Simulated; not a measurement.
# RuNaO2, PBE0: a self-consistent calculation at fixed positions

Program: an electronic-structure code (development build), plane waves with its own PAW datasets. The cell matches entry 4343904 of the Crystallography Open Database, at 0.975 times its volume per atom.

## Input

Lengths are in Å, energies in eV and positions fractional. Keys for the starting density, mixing and convergence are left out.

```yaml
crystal:
  lattice:
    - [1.496515, 2.592038, 0.0]
    - [-1.496515, 2.592038, 0.0]
    - [0.0, -1.728022, 5.45142]
  atoms:
    - { symbol: Ru, position: [0.5, 0.5, 0.5], spin: 2.0 }
    - { symbol: Na, position: [0.0, 0.0, 0.0], spin: 0.0 }
    - { symbol: O, position: [0.235, 0.235, 0.705], spin: 0.0 }
    - { symbol: O, position: [0.765, 0.765, 0.295], spin: 0.0 }
kpoints:
  mp_grid: { grid: [7, 7, 4], shift: [0, 0, 0] }
magnetization:
  spin_polarized: true
scf:
  occupations: { method: cold, width: 0.0756 }
hamiltonian:
  pseudopotentials: { kind: paw }
  xc: pbe0
basis:
  ecutwfc: 420
```

## Result

- Free energy: -8500.9532 eV per cell, -2125.2383 eV per atom (its zero depends on the PAW datasets)
- Energy extrapolated to zero smearing: -8500.9532 eV per cell
- Valence electrons: 37
- k-points at the start of the run: 60
- Spin: collinear
- Total spin moment of the cell: about 1.0 μB

Electrons near each atom are the smooth valence density's integral over a sphere (radii in Å: Ru 1.40, Na 1.40, O 0.95). The spheres may overlap, only waves up to 11 Å⁻¹ are summed, and the values aren't ionic charges. The spin moments are the program's own, from other spheres that don't overlap.

| Atom | Electrons | Spin moment, μB |
|---|---|---|
| Ru 1 | 15.53 | 0.69 |
| Na 2 | 8.52 | 0.00 |
| O 3 | 5.78 | 0.05 |
| O 4 | 5.78 | 0.05 |

Long-wave Fourier components of the smooth valence density, as its integral over the cell times exp(-iG·r), in electrons:

| h k l | d, Å | Re | Im |
|---|---|---|---|
| 0 0 1 | 5.451 | -8.55 | 0.00 |
| 0 0 2 | 2.726 | 7.99 | 0.00 |
| 1 0 0 | 2.560 | -1.16 | 0.00 |
| 0 1 0 | 2.560 | -1.16 | 0.00 |
| 1 1 -1 | 2.560 | -1.16 | 0.00 |
| 1 0 -1 | 2.471 | 6.32 | 0.00 |
| 0 1 -1 | 2.471 | 6.32 | 0.00 |
| 1 1 0 | 2.471 | 6.32 | 0.00 |
| 0 1 1 | 2.189 | 18.7 | 0.00 |
| 1 0 1 | 2.189 | 18.7 | 0.00 |
| 1 1 -2 | 2.189 | 18.7 | 0.00 |
| 0 1 -2 | 2.031 | 2.09 | 0.00 |
| 1 0 -2 | 2.031 | 2.09 | 0.00 |
| 1 1 1 | 2.031 | 2.09 | 0.00 |

This state isn't known to be the ground state.
